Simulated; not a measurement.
# U2Se2Sb2, a composed functional: a self-consistent calculation at fixed positions

Program: an electronic-structure code (development build), plane waves with its own PAW datasets. The cell matches entry 9008343 of the Crystallography Open Database, at 1.043 times its volume per atom.

## Input

Lengths are in Å, energies in eV and positions fractional. Keys for the starting density, mixing and convergence are left out.

```yaml
crystal:
  lattice:
    - [4.232415, 0.0, 0.0]
    - [0.0, 4.232415, 0.0]
    - [0.0, 0.0, 8.80459971]
  atoms:
    - { symbol: U, position: [0.0, 0.0, 0.0] }
    - { symbol: U, position: [0.5, 0.5, 0.0] }
    - { symbol: Se, position: [0.5, 0.0, 0.6315] }
    - { symbol: Se, position: [0.0, 0.5, 0.3685] }
    - { symbol: Sb, position: [0.5, 0.0, 0.2885] }
    - { symbol: Sb, position: [0.0, 0.5, 0.7115] }
kpoints:
  mp_grid: { grid: [4, 4, 2], shift: [0.0, 0.0, 0.0] }
magnetization:
  spin_polarized: false
scf:
  occupations: { method: fermi_dirac }
  lower_state_search: "off"
hamiltonian:
  pseudopotentials: { kind: paw }
  xc: { exchange: { slater: 0.82, rpw86: 0.18 }, correlation: lyp }
basis:
  ecutwfc: 420
```

## Result

- Free energy: -50765.3102 eV per cell, -8460.8850 eV per atom (its zero depends on the PAW datasets)
- Energy extrapolated to zero smearing: -50765.0375 eV per cell
- Valence electrons: 90
- k-points at the start of the run: 12
- Spin: not polarised

Electrons near each atom are the smooth valence density's integral over a sphere (radii in Å: U 1.40, Se 1.40, Sb 1.40). The spheres may overlap, only waves up to 11 Å⁻¹ are summed, and the values aren't ionic charges.

| Atom | Electrons |
|---|---|
| U 1 | 11.14 |
| U 2 | 11.14 |
| Se 3 | 14.79 |
| Se 4 | 14.79 |
| Sb 5 | 13.03 |
| Sb 6 | 13.03 |

Long-wave Fourier components of the smooth valence density, as the integral over the cell of the density times exp(-iG·r), in electrons:

| h k l | d, Å | Re | Im |
|---|---|---|---|
| 0 0 1 | 8.805 | -2.44 | 0.00 |
| 0 0 2 | 4.402 | -4.50 | 0.00 |
| 0 1 1 | 3.815 | 0.00 | -2.18 |
| 0 1 -1 | 3.815 | 0.00 | 2.18 |
| 1 0 1 | 3.815 | 0.00 | 2.18 |
| 1 0 -1 | 3.815 | 0.00 | -2.18 |
| 0 1 2 | 3.051 | 0.00 | -13.6 |
| 0 1 -2 | 3.051 | 0.00 | 13.6 |
| 1 0 2 | 3.051 | 0.00 | 13.6 |
| 1 0 -2 | 3.051 | 0.00 | -13.6 |
| 1 1 0 | 2.993 | -28.7 | 0.00 |
| 1 -1 0 | 2.993 | -28.7 | 0.00 |
| 0 0 3 | 2.935 | 39.1 | 0.00 |
| 1 1 1 | 2.834 | 27.8 | 0.00 |

This state isn't known to be the ground state.
